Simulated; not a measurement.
# Bi2Ru2O6, r2SCAN +U: a self-consistent calculation at fixed positions

Program: an electronic-structure code (development build), plane waves with its own PAW datasets. The cell is a known structure type with other elements put in, at an estimated volume, with no exact symmetry. It was generated, and needn't be a real material.

## Input

Lengths are in Å, energies in eV and positions fractional. Keys for the starting density, mixing and convergence are left out.

```yaml
crystal:
  lattice:
    - [5.60897848, 0.0, 0.0]
    - [-5.078e-05, 3.31850929, -4.58664137]
    - [-2.80438918, 1.59997066, 4.58664137]
  atoms:
    - { symbol: Bi, position: [0.0863, 0.54186, 0.73753] }
    - { symbol: Bi, position: [0.5868, 0.0422, 0.7379] }
    - { symbol: Ru, position: [0.3075, 0.2047, 0.1768] }
    - { symbol: Ru, position: [0.8055, 0.7033, 0.179] }
    - { symbol: O, position: [0.016, 0.408, 0.206] }
    - { symbol: O, position: [0.464, 0.393, 0.041] }
    - { symbol: O, position: [0.529, 0.903, 0.064] }
    - { symbol: O, position: [0.633, 0.4, 0.663] }
    - { symbol: O, position: [0.984, 0.888, 0.652] }
    - { symbol: O, position: [0.116, 0.885, 0.204] }
kpoints:
  mp_grid: { grid: [4, 4, 5], shift: [0.5, 0.0, 0.0] }
magnetization:
  spin_polarized: false
scf:
  occupations: { method: cold, width: 0.2636 }
  lower_state_search: "off"
hamiltonian:
  pseudopotentials: { kind: paw }
  xc: r2scan
  hubbard:
    projectors: all-electron-ortho-atomic
    sites: [{ species: Ru, l: d, u_eff: 0.71 }]
basis:
  ecutwfc: 500
```

## Result

- Free energy: -40008.0294 eV per cell, -4000.8029 eV per atom (its zero depends on the PAW datasets)
- Energy extrapolated to zero smearing: -40008.0434 eV per cell
- Valence electrons: 98
- k-points at the start of the run: 40
- Spin: not polarised

Electrons near each atom are the smooth valence density's integral over a sphere (radii in Å: Bi 1.40, Ru 1.40, O 0.95). The spheres may overlap, only waves up to 11 Å⁻¹ are summed, and the values aren't ionic charges.

| Atom | Electrons |
|---|---|
| Bi 1 | 12.66 |
| Bi 2 | 12.62 |
| Ru 3 | 15.42 |
| Ru 4 | 15.75 |
| O 5 | 5.72 |
| O 6 | 5.73 |
| O 7 | 5.72 |
| O 8 | 5.72 |
| O 9 | 5.74 |
| O 10 | 5.73 |

Eigenvalues of the Hubbard occupation matrices (for one spin):

- Ru 3 4d: 0.34 0.34 0.87 0.90 0.90
- Ru 4 4d: 0.36 0.36 0.84 0.84 0.87

Long-wave Fourier components of the smooth valence density, as its integral over the cell times exp(-iG·r), in electrons:

| h k l | d, Å | Re | Im |
|---|---|---|---|
| 0 1 0 | 4.644 | -0.64 | 0.58 |
| 1 0 0 | 4.587 | 0.44 | 0.23 |
| 1 0 -1 | 4.587 | -1.02 | 0.22 |
| 0 1 -1 | 4.587 | -1.00 | -0.28 |
| 0 0 1 | 3.985 | 15.6 | -5.84 |
| 1 -1 0 | 3.984 | 2.05 | -17.0 |
| 1 1 -1 | 3.984 | 2.31 | -15.7 |
| 1 1 0 | 2.831 | -21.9 | 13.6 |
| 1 -1 -1 | 2.831 | 14.4 | 20.0 |
| 0 2 -1 | 2.830 | -7.77 | -23.3 |
| 1 -1 1 | 2.805 | -3.58 | -21.7 |
| 1 1 -2 | 2.804 | 13.4 | -18.7 |
| 2 0 -1 | 2.804 | -21.4 | -8.22 |
| 0 1 1 | 2.417 | 0.45 | -0.85 |

This state isn't known to be the ground state.
